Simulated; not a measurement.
# Te6Mo6AgRu, PBE +U: a self-consistent calculation at fixed positions

Program: an electronic-structure code (development build), plane waves with its own PAW datasets. The cell is a crystal's, with a point defect. It was generated, and needn't be a real material.

## Input

Lengths are in Å, energies in eV and positions fractional. Keys for the starting density, mixing and convergence are left out.

```yaml
crystal:
  lattice:
    - [-0.014531, 4.666354, 0.065638]
    - [8.846128, -2.360829, 0.100855]
    - [4.32563, -0.128496, -7.979483]
  atoms:
    - { symbol: Te, position: [0.895076, 0.780241, 0.656439] }
    - { symbol: Te, position: [0.102187, 0.217066, 0.361476] }
    - { symbol: Mo, position: [0.699911, 0.429136, 0.68916] }
    - { symbol: Mo, position: [0.278306, 0.568949, 0.294941] }
    - { symbol: Ag, position: [0.997278, 0.997259, 0.994033] }
    - { symbol: Mo, position: [0.828311, 0.681797, 0.367597] }
    - { symbol: Mo, position: [0.135342, 0.304713, 0.634507] }
    - { symbol: Te, position: [0.796735, 0.640015, 0.083907] }
    - { symbol: Te, position: [0.230198, 0.393997, 0.897931] }
    - { symbol: Te, position: [0.554603, 0.083653, 0.75055] }
    - { symbol: Te, position: [0.425584, 0.875543, 0.257591] }
    - { symbol: Mo, position: [0.702405, 0.35725, 0.433129] }
    - { symbol: Mo, position: [0.32904, 0.644927, 0.568403] }
    - { symbol: Ru, position: [0.413688, 0.762208, 0.938422] }
kpoints:
  mp_grid: { grid: [4, 3, 3], shift: [0.5, 0.0, 0.0] }
magnetization:
  spin_polarized: false
scf:
  occupations: { method: cold, width: 0.2279 }
  lower_state_search: "off"
hamiltonian:
  pseudopotentials: { kind: paw }
  xc: pbe
  hubbard: { projectors: atomic, sites: [{ species: Mo, l: d, u_eff: 3.46 }] }
basis:
  ecutwfc: 420
```

## Result

- Free energy: -85060.9045 eV per cell, -6075.7789 eV per atom (its zero depends on the PAW datasets)
- Energy extrapolated to zero smearing: -85060.9059 eV per cell
- Valence electrons: 215
- k-points at the start of the run: 18
- Spin: not polarised

Electrons near each atom are the smooth valence density's integral over a sphere (radii in Å: Te 1.40, Mo 1.40, Ag 1.40, Ru 1.40). The spheres may overlap, only waves up to 11 Å⁻¹ are summed, and the values aren't ionic charges.

| Atom | Electrons |
|---|---|
| Te 1 | 14.05 |
| Te 2 | 14.12 |
| Mo 3 | 12.76 |
| Mo 4 | 12.86 |
| Ag 5 | 17.95 |
| Mo 6 | 12.86 |
| Mo 7 | 12.78 |
| Te 8 | 14.32 |
| Te 9 | 14.13 |
| Te 10 | 14.25 |
| Te 11 | 14.32 |
| Mo 12 | 12.78 |
| Mo 13 | 12.77 |
| Ru 14 | 15.14 |

Eigenvalues of the Hubbard occupation matrices (for one spin):

- Mo 3 4d: 0.55 0.61 0.70 0.74 0.77
- Mo 4 4d: 0.58 0.65 0.71 0.72 0.78
- Mo 6 4d: 0.57 0.63 0.71 0.74 0.78
- Mo 7 4d: 0.58 0.61 0.72 0.73 0.78
- Mo 12 4d: 0.57 0.63 0.71 0.73 0.76
- Mo 13 4d: 0.59 0.68 0.70 0.72 0.73

Long-wave Fourier components of the smooth valence density, as its integral over the cell times exp(-iG·r), in electrons:

| h k l | d, Å | Re | Im |
|---|---|---|---|
| 0 0 1 | 8.042 | -11.0 | 8.44 |
| 0 1 0 | 7.834 | -21.5 | 19.8 |
| 0 1 1 | 7.658 | 45.4 | 20.0 |
| 0 1 -1 | 4.639 | 6.09 | 13.4 |
| 0 1 2 | 4.530 | 12.5 | 7.77 |
| 1 0 0 | 4.481 | 5.53 | -6.15 |
| 1 -1 0 | 4.461 | 13.3 | 13.8 |
| 0 2 1 | 4.418 | 11.4 | 3.92 |
| 1 -1 -1 | 4.195 | 9.30 | 8.16 |
| 1 0 1 | 4.102 | -4.33 | -11.5 |
| 0 0 2 | 4.021 | -1.27 | 10.7 |
| 0 2 0 | 3.917 | -17.4 | 2.39 |
| 0 2 2 | 3.829 | -10.3 | -4.37 |
| 1 0 -1 | 3.750 | 4.07 | -1.99 |

This state isn't known to be the ground state.
